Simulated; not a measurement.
# Zn2Te2Ca, revPBE: a self-consistent calculation at fixed positions

Program: an electronic-structure code (development build), plane waves with its own PAW datasets. The cell is a known structure type with other elements put in, at an estimated volume, with no exact symmetry. It was generated, and needn't be a real material.

## Input

Lengths are in Å, energies in eV and positions fractional. Keys for the starting density, mixing and convergence are left out.

```yaml
crystal:
  lattice:
    - [2.22779272, 3.9279105, -0.06537311]
    - [-2.44409069, 4.05279008, -0.17955796]
    - [0.19330486, -0.23939684, 7.59377456]
  atoms:
    - { symbol: Zn, position: [0.349806, 0.297185, 0.623076] }
    - { symbol: Zn, position: [0.623868, 0.66594, 0.352417] }
    - { symbol: Te, position: [0.322961, 0.348852, 0.262219] }
    - { symbol: Te, position: [0.675049, 0.67362, 0.727171] }
    - { symbol: Ca, position: [0.001322, 0.041615, 0.008581] }
kpoints:
  mp_grid: { grid: [5, 5, 3], shift: [0.5, 0.0, 0.0] }
magnetization:
  spin_polarized: false
scf:
  occupations: { method: fermi_dirac }
  lower_state_search: "off"
hamiltonian:
  pseudopotentials: { kind: paw }
  xc: revpbe
basis:
  ecutwfc: 420
```

## Result

- Free energy: -22439.9826 eV per cell, -4487.9965 eV per atom (its zero depends on the PAW datasets)
- Energy extrapolated to zero smearing: -22439.9287 eV per cell
- Valence electrons: 66
- k-points at the start of the run: 38
- Spin: not polarised

Electrons near each atom are the smooth valence density's integral over a sphere (radii in Å: Zn 1.40, Te 1.40, Ca 1.40). The spheres may overlap, only waves up to 11 Å⁻¹ are summed, and the values aren't ionic charges.

| Atom | Electrons |
|---|---|
| Zn 1 | 11.13 |
| Zn 2 | 11.20 |
| Te 3 | 14.20 |
| Te 4 | 14.12 |
| Ca 5 | 8.34 |

Long-wave Fourier components of the smooth valence density, as its integral over the cell times exp(-iG·r), in electrons:

| h k l | d, Å | Re | Im |
|---|---|---|---|
| 0 0 1 | 7.577 | -9.17 | -1.71 |
| 0 1 0 | 4.117 | -13.3 | -1.82 |
| 1 1 0 | 3.981 | -13.8 | -2.67 |
| 1 0 0 | 3.936 | -16.0 | -1.15 |
| 0 0 2 | 3.788 | -17.8 | -2.57 |
| 0 1 -1 | 3.733 | 18.4 | -3.73 |
| 1 1 -1 | 3.615 | 6.86 | 2.44 |
| 0 1 1 | 3.511 | 6.14 | 2.00 |
| 1 0 1 | 3.508 | 6.35 | 1.79 |
| 1 0 -1 | 3.478 | 23.4 | -0.27 |
| 1 1 1 | 3.440 | 17.9 | -4.49 |
| 0 1 -2 | 2.895 | 27.1 | -2.23 |
| 1 1 -2 | 2.831 | 3.96 | -3.10 |
| 1 0 2 | 2.744 | 5.61 | -2.32 |

This state isn't known to be the ground state.
